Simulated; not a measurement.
# Fe2As4, PBE: a self-consistent calculation at fixed positions

Program: an electronic-structure code (development build), plane waves with its own PAW datasets. The cell is strained, with displaced atoms. It was generated, and needn't be a real material.

## Input

Lengths are in Å, energies in eV and positions fractional. Keys for the starting density, mixing and convergence are left out.

```yaml
crystal:
  lattice:
    - [5.378866, 0.002571, 0.001738]
    - [0.002903, 6.078256, -0.001418]
    - [0.000945, -0.000683, 2.928098]
  atoms:
    - { symbol: Fe, position: [0.973964, 0.020262, 0.995414] }
    - { symbol: Fe, position: [0.498356, 0.486928, 0.54749] }
    - { symbol: As, position: [0.185717, 0.352157, 0.07576] }
    - { symbol: As, position: [0.860972, 0.62805, 0.938124] }
    - { symbol: As, position: [0.652291, 0.147148, 0.367316] }
    - { symbol: As, position: [0.337445, 0.879744, 0.515923] }
kpoints:
  mp_grid: { grid: [4, 3, 6], shift: [0.5, 0.5, 0.0] }
magnetization:
  spin_polarized: false
scf:
  occupations: { method: fermi_dirac }
  lower_state_search: "off"
hamiltonian:
  pseudopotentials: { kind: paw }
  xc: pbe
basis:
  ecutwfc: 420
```

## Result

- Free energy: -28385.7293 eV per cell, -4730.9549 eV per atom (its zero depends on the PAW datasets)
- Energy extrapolated to zero smearing: -28385.6888 eV per cell
- Valence electrons: 92
- k-points at the start of the run: 36
- Spin: not polarised

Electrons near each atom are the smooth valence density's integral over a sphere (radii in Å: Fe 1.40, As 1.40). The spheres may overlap, only waves up to 11 Å⁻¹ are summed, and the values aren't ionic charges.

| Atom | Electrons |
|---|---|
| Fe 1 | 16.08 |
| Fe 2 | 16.05 |
| As 3 | 14.31 |
| As 4 | 14.08 |
| As 5 | 14.41 |
| As 6 | 14.09 |

Long-wave Fourier components of the smooth valence density, as its integral over the cell times exp(-iG·r), in electrons:

| h k l | d, Å | Re | Im |
|---|---|---|---|
| 0 1 0 | 6.078 | 0.43 | -5.64 |
| 1 0 0 | 5.379 | -1.00 | -0.25 |
| 1 1 0 | 4.030 | 9.16 | 3.35 |
| 1 -1 0 | 4.026 | 9.84 | -1.34 |
| 0 2 0 | 3.039 | 17.1 | -1.02 |
| 0 0 1 | 2.928 | 1.93 | -3.46 |
| 2 0 0 | 2.689 | 5.38 | 5.62 |
| 1 2 0 | 2.647 | 30.1 | -5.39 |
| 1 -2 0 | 2.645 | -30.9 | 7.67 |
| 0 1 -1 | 2.638 | 11.1 | 3.92 |
| 0 1 1 | 2.638 | -12.1 | -8.38 |
| 1 0 1 | 2.572 | 36.7 | 4.66 |
| 1 0 -1 | 2.571 | 37.1 | 2.39 |
| 2 1 0 | 2.460 | -23.1 | 2.80 |

This state isn't known to be the ground state.
